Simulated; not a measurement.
# Pd2Br4, a composed functional: a self-consistent calculation at fixed positions

Program: an electronic-structure code (development build), plane waves with its own PAW datasets. The cell is a known structure type with other elements put in, at an estimated volume. It was generated, and needn't be a real material.

## Input

Lengths are in Å, energies in eV and positions fractional. Keys for the starting density, mixing and convergence are left out.

```yaml
crystal:
  lattice:
    - [3.931345, 0.0, 0.0]
    - [0.0, 3.446376, 0.0]
    - [0.0, 0.0, 11.350339]
  atoms:
    - { symbol: Pd, position: [0.0, 0.5, 0.0] }
    - { symbol: Pd, position: [0.5, 0.0, 0.5] }
    - { symbol: Br, position: [0.173, 0.0, 0.132] }
    - { symbol: Br, position: [0.327, 0.5, 0.632] }
    - { symbol: Br, position: [0.673, 0.5, 0.368] }
    - { symbol: Br, position: [0.827, 0.0, 0.868] }
kpoints:
  mp_grid: { grid: [3, 4, 1], shift: [0, 0, 0] }
magnetization:
  spin_polarized: false
scf:
  occupations: { method: fermi_dirac }
hamiltonian:
  pseudopotentials: { kind: paw }
  xc:
    exchange: hjs_pbesol
    correlation: pbesol
    exx: { coeff: 0.276, omega: 0.233 }
basis:
  ecutwfc: 420
```

## Result

The hybrid ran on the mesh above. Its free energy and density were then corrected to a 5×5×2 mesh, by adding the change that a PBEsol run showed between the two meshes.

- Free energy: -24873.2764 eV per cell, -4145.5461 eV per atom (its zero depends on the PAW datasets)
- Valence electrons: 64
- k-points at the start of the run: 6
- Spin: not polarised

Electrons near each atom are the smooth valence density's integral over a sphere (radii in Å: Pd 1.40, Br 1.40). The spheres may overlap, only waves up to 11 Å⁻¹ are summed, and the values aren't ionic charges.

| Atom | Electrons |
|---|---|
| Pd 1 | 17.50 |
| Pd 2 | 17.50 |
| Br 3 | 6.21 |
| Br 4 | 6.21 |
| Br 5 | 6.21 |
| Br 6 | 6.21 |

Long-wave Fourier components of the smooth valence density, as the integral over the cell of the density times exp(-iG·r), in electrons:

| h k l | d, Å | Re | Im |
|---|---|---|---|
| 0 0 2 | 5.675 | 29.5 | 0.00 |
| 1 0 1 | 3.715 | 31.4 | 0.00 |
| 1 0 -1 | 3.715 | 31.4 | 0.00 |
| 0 1 1 | 3.298 | -15.9 | 0.00 |
| 0 1 -1 | 3.298 | -15.9 | 0.00 |
| 1 0 2 | 3.232 | -11.0 | 0.00 |
| 1 0 -2 | 3.232 | 11.0 | 0.00 |
| 0 0 4 | 2.838 | 12.2 | 0.00 |
| 1 0 3 | 2.726 | 17.9 | 0.00 |
| 1 0 -3 | 2.726 | 17.9 | 0.00 |
| 1 1 0 | 2.592 | -16.7 | 0.00 |
| 1 -1 0 | 2.592 | -16.7 | 0.00 |
| 0 1 3 | 2.548 | -26.5 | 0.00 |
| 0 1 -3 | 2.548 | -26.5 | 0.00 |

This state isn't known to be the ground state.
